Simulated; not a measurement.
# K4Os2O4Cl8, a composed functional: a self-consistent calculation at fixed positions

Program: an electronic-structure code (development build), plane waves with its own PAW datasets. The cell is disordered. It was generated, and needn't be a real material.

## Input

Lengths are in Å, energies in eV and positions fractional. Keys for the starting density, mixing and convergence are left out.

```yaml
crystal:
  lattice:
    - [7.676502, -1.398173, -0.516012]
    - [-1.698259, 9.237392, 0.31017]
    - [0.74101, -1.531297, 7.06699]
  atoms:
    - { symbol: K, position: [0.320933, 0.709045, 0.501006] }
    - { symbol: K, position: [0.609567, 0.112543, 0.356713] }
    - { symbol: K, position: [0.490751, 0.728016, 0.990909] }
    - { symbol: K, position: [0.317903, 0.32639, 0.180552] }
    - { symbol: Os, position: [0.560627, 0.389826, 0.745953] }
    - { symbol: Os, position: [0.434406, 0.052139, 0.837624] }
    - { symbol: O, position: [0.97173, 0.735542, 0.391835] }
    - { symbol: O, position: [0.954998, 0.180806, 0.978663] }
    - { symbol: O, position: [0.96245, 0.057028, 0.212144] }
    - { symbol: O, position: [0.702324, 0.289213, 0.030697] }
    - { symbol: Cl, position: [0.735658, 0.678368, 0.613096] }
    - { symbol: Cl, position: [0.853856, 0.26434, 0.739828] }
    - { symbol: Cl, position: [0.949551, 0.555335, 0.728983] }
    - { symbol: Cl, position: [0.030502, 0.957882, 0.853177] }
    - { symbol: Cl, position: [0.776595, 0.477932, 0.32375] }
    - { symbol: Cl, position: [0.198078, 0.367663, 0.636308] }
    - { symbol: Cl, position: [0.127475, 0.882617, 0.146821] }
    - { symbol: Cl, position: [0.789466, 0.968564, 0.633788] }
kpoints:
  mp_grid: { grid: [3, 2, 3], shift: [0.0, 0.0, 0.5] }
magnetization:
  spin_polarized: false
scf:
  occupations: { method: fermi_dirac }
  lower_state_search: "off"
hamiltonian:
  pseudopotentials: { kind: paw }
  xc: { exchange: { pbe: 0.3, b88: 0.7 }, correlation: pbe }
basis:
  ecutwfc: 420
```

## Result

- Free energy: -39893.7514 eV per cell, -2216.3195 eV per atom (its zero depends on the PAW datasets)
- Energy extrapolated to zero smearing: -39893.3377 eV per cell
- Valence electrons: 148
- k-points at the start of the run: 10
- Spin: not polarised

Electrons near each atom are the smooth valence density's integral over a sphere (radii in Å: K 1.40, Os 1.40, O 0.95, Cl 1.28). The spheres may overlap, only waves up to 11 Å⁻¹ are summed, and the values aren't ionic charges.

| Atom | Electrons |
|---|---|
| K 1 | 7.80 |
| K 2 | 7.81 |
| K 3 | 7.79 |
| K 4 | 7.80 |
| Os 5 | 14.11 |
| Os 6 | 14.15 |
| O 7 | 5.24 |
| O 8 | 5.19 |
| O 9 | 5.22 |
| O 10 | 5.23 |
| Cl 11 | 6.08 |
| Cl 12 | 5.99 |
| Cl 13 | 6.10 |
| Cl 14 | 5.97 |
| Cl 15 | 6.00 |
| Cl 16 | 6.09 |
| Cl 17 | 5.97 |
| Cl 18 | 6.06 |

Long-wave Fourier components of the smooth valence density, as its integral over the cell times exp(-iG·r), in electrons:

| h k l | d, Å | Re | Im |
|---|---|---|---|
| 0 1 0 | 8.642 | 5.02 | -15.0 |
| 1 0 0 | 7.309 | -7.30 | 13.2 |
| 0 0 1 | 7.131 | 4.27 | 24.4 |
| 1 -1 0 | 6.889 | -2.45 | -15.6 |
| 0 1 -1 | 6.060 | 8.31 | -9.77 |
| 1 -1 1 | 5.368 | 6.35 | -4.56 |
| 1 0 1 | 5.118 | -11.2 | -18.9 |
| 1 0 -1 | 5.091 | 2.32 | 6.13 |
| 0 1 1 | 5.072 | 21.5 | -19.7 |
| 1 1 0 | 4.814 | 14.4 | 3.93 |
| 1 -1 -1 | 4.625 | -1.53 | 1.75 |
| 1 -2 0 | 4.463 | -5.51 | 5.25 |
| 0 2 0 | 4.321 | -2.35 | 2.10 |
| 1 1 -1 | 4.182 | 5.71 | -8.94 |

This state isn't known to be the ground state.
